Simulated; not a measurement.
# Br4S4Sb4, a composed functional: a self-consistent calculation at fixed positions

Program: an electronic-structure code (development build), plane waves with its own PAW datasets. The cell is strained, with displaced atoms. It was generated, and needn't be a real material.

## Input

Lengths are in Å, energies in eV and positions fractional. Keys for the starting density, mixing and convergence are left out.

```yaml
crystal:
  lattice:
    - [8.417816, 0.027614, 0.030533]
    - [0.032753, 9.715101, 0.03356]
    - [0.014688, 0.013611, 4.072358]
  atoms:
    - { symbol: Br, position: [0.511774, 0.815198, 0.241434] }
    - { symbol: Br, position: [0.503617, 0.175734, 0.72237] }
    - { symbol: Br, position: [0.996972, 0.680947, 0.242356] }
    - { symbol: Br, position: [0.982618, 0.32946, 0.756585] }
    - { symbol: S, position: [0.825035, 0.043934, 0.292299] }
    - { symbol: S, position: [0.162257, 0.947148, 0.76523] }
    - { symbol: S, position: [0.357485, 0.447573, 0.25455] }
    - { symbol: S, position: [0.667276, 0.541667, 0.751625] }
    - { symbol: Sb, position: [0.122584, 0.14378, 0.226332] }
    - { symbol: Sb, position: [0.876565, 0.8714, 0.735438] }
    - { symbol: Sb, position: [0.610921, 0.364987, 0.266548] }
    - { symbol: Sb, position: [0.375348, 0.637424, 0.760566] }
kpoints:
  mp_grid: { grid: [2, 2, 5], shift: [0.5, 0.5, 0.0] }
magnetization:
  spin_polarized: false
scf:
  occupations: { method: fermi_dirac, width: 0.1439 }
  lower_state_search: "off"
hamiltonian:
  pseudopotentials: { kind: paw }
  xc:
    exchange: { pbe: { weight: 1.0, kappa: 1.183, mu: 0.2703 } }
    correlation: lda
basis:
  ecutwfc: 420
```

## Result

- Free energy: -41527.4769 eV per cell, -3460.6231 eV per atom (its zero depends on the PAW datasets)
- Energy extrapolated to zero smearing: -41527.4744 eV per cell
- Valence electrons: 112
- k-points at the start of the run: 10
- Spin: not polarised

Electrons near each atom are the smooth valence density's integral over a sphere (radii in Å: Br 1.40, S 1.32, Sb 1.40). The spheres may overlap, only waves up to 11 Å⁻¹ are summed, and the values aren't ionic charges.

| Atom | Electrons |
|---|---|
| Br 1 | 6.09 |
| Br 2 | 6.12 |
| Br 3 | 6.10 |
| Br 4 | 6.08 |
| S 5 | 5.33 |
| S 6 | 5.30 |
| S 7 | 5.48 |
| S 8 | 5.31 |
| Sb 9 | 12.77 |
| Sb 10 | 12.92 |
| Sb 11 | 13.05 |
| Sb 12 | 12.81 |

Long-wave Fourier components of the smooth valence density, as its integral over the cell times exp(-iG·r), in electrons:

| h k l | d, Å | Re | Im |
|---|---|---|---|
| 0 1 0 | 9.715 | -0.39 | -0.45 |
| 1 0 0 | 8.418 | -1.37 | 1.35 |
| 1 1 0 | 6.383 | 24.4 | 1.33 |
| 1 -1 0 | 6.341 | 24.4 | 0.11 |
| 0 2 0 | 4.857 | -4.43 | 1.31 |
| 1 2 0 | 4.219 | -22.5 | 1.96 |
| 2 0 0 | 4.209 | 13.3 | 0.54 |
| 1 -2 0 | 4.195 | 22.3 | 2.00 |
| 0 0 1 | 4.072 | -0.65 | 0.12 |
| 2 1 0 | 3.871 | -28.7 | -1.88 |
| 2 -1 0 | 3.853 | 24.3 | 0.79 |
| 0 1 1 | 3.765 | -21.0 | 1.57 |
| 0 1 -1 | 3.747 | 20.2 | -0.09 |
| 1 0 1 | 3.676 | 1.00 | -2.43 |

This state isn't known to be the ground state.
